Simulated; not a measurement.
# Ru4Nd2, PBE: a self-consistent calculation at fixed positions

Program: an electronic-structure code (development build), plane waves with its own PAW datasets. The cell is a known structure type with other elements put in, then strained and with its atoms displaced. It was generated, and needn't be a real material.

## Input

Lengths are in Å, energies in eV and positions fractional. Keys for the starting density, mixing and convergence are left out.

```yaml
crystal:
  lattice:
    - [0.012107, 3.823592, 3.862901]
    - [3.862021, -0.048095, 3.923104]
    - [3.819466, 3.841239, -0.00554]
  atoms:
    - { symbol: Ru, position: [0.621842, 0.623137, 0.619279] }
    - { symbol: Ru, position: [0.124562, 0.620155, 0.604956] }
    - { symbol: Ru, position: [0.640445, 0.6465, 0.118363] }
    - { symbol: Ru, position: [0.648571, 0.135118, 0.597699] }
    - { symbol: Nd, position: [0.014018, 0.995791, 0.979527] }
    - { symbol: Nd, position: [0.239395, 0.233752, 0.281321] }
kpoints:
  mp_grid: { grid: [4, 4, 4], shift: [0.0, 0.0, 0.5] }
magnetization:
  spin_polarized: false
scf:
  occupations: { method: fermi_dirac }
  lower_state_search: "off"
hamiltonian:
  pseudopotentials: { kind: paw }
  xc: pbe
basis:
  ecutwfc: 420
```

## Result

- Free energy: -38174.9660 eV per cell, -6362.4943 eV per atom (its zero depends on the PAW datasets)
- Energy extrapolated to zero smearing: -38174.4541 eV per cell
- Valence electrons: 92
- k-points at the start of the run: 32
- Spin: not polarised

Electrons near each atom are the smooth valence density's integral over a sphere (radii in Å: Ru 1.40, Nd 1.40). The spheres may overlap, only waves up to 11 Å⁻¹ are summed, and the values aren't ionic charges.

| Atom | Electrons |
|---|---|
| Ru 1 | 15.12 |
| Ru 2 | 15.11 |
| Ru 3 | 15.11 |
| Ru 4 | 15.11 |
| Nd 5 | 11.63 |
| Nd 6 | 11.65 |

Long-wave Fourier components of the smooth valence density, as its integral over the cell times exp(-iG·r), in electrons:

| h k l | d, Å | Re | Im |
|---|---|---|---|
| 0 1 0 | 4.517 | -6.90 | 8.73 |
| 0 0 1 | 4.451 | -12.6 | 6.83 |
| 1 1 1 | 4.443 | -8.93 | -6.07 |
| 1 0 0 | 4.425 | -5.43 | 9.26 |
| 1 1 0 | 3.895 | -0.14 | -1.94 |
| 1 0 1 | 3.856 | 0.14 | 1.38 |
| 0 1 1 | 3.834 | 2.13 | 2.19 |
| 0 1 -1 | 2.764 | 11.6 | 3.73 |
| 1 2 1 | 2.752 | 10.9 | 0.03 |
| 1 -1 0 | 2.729 | 11.3 | 0.54 |
| 2 1 1 | 2.717 | 10.9 | -6.21 |
| 1 0 -1 | 2.713 | 10.6 | -0.34 |
| 1 1 2 | 2.708 | 10.6 | 3.80 |
| 1 2 0 | 2.365 | 16.7 | 10.7 |

This state isn't known to be the ground state.
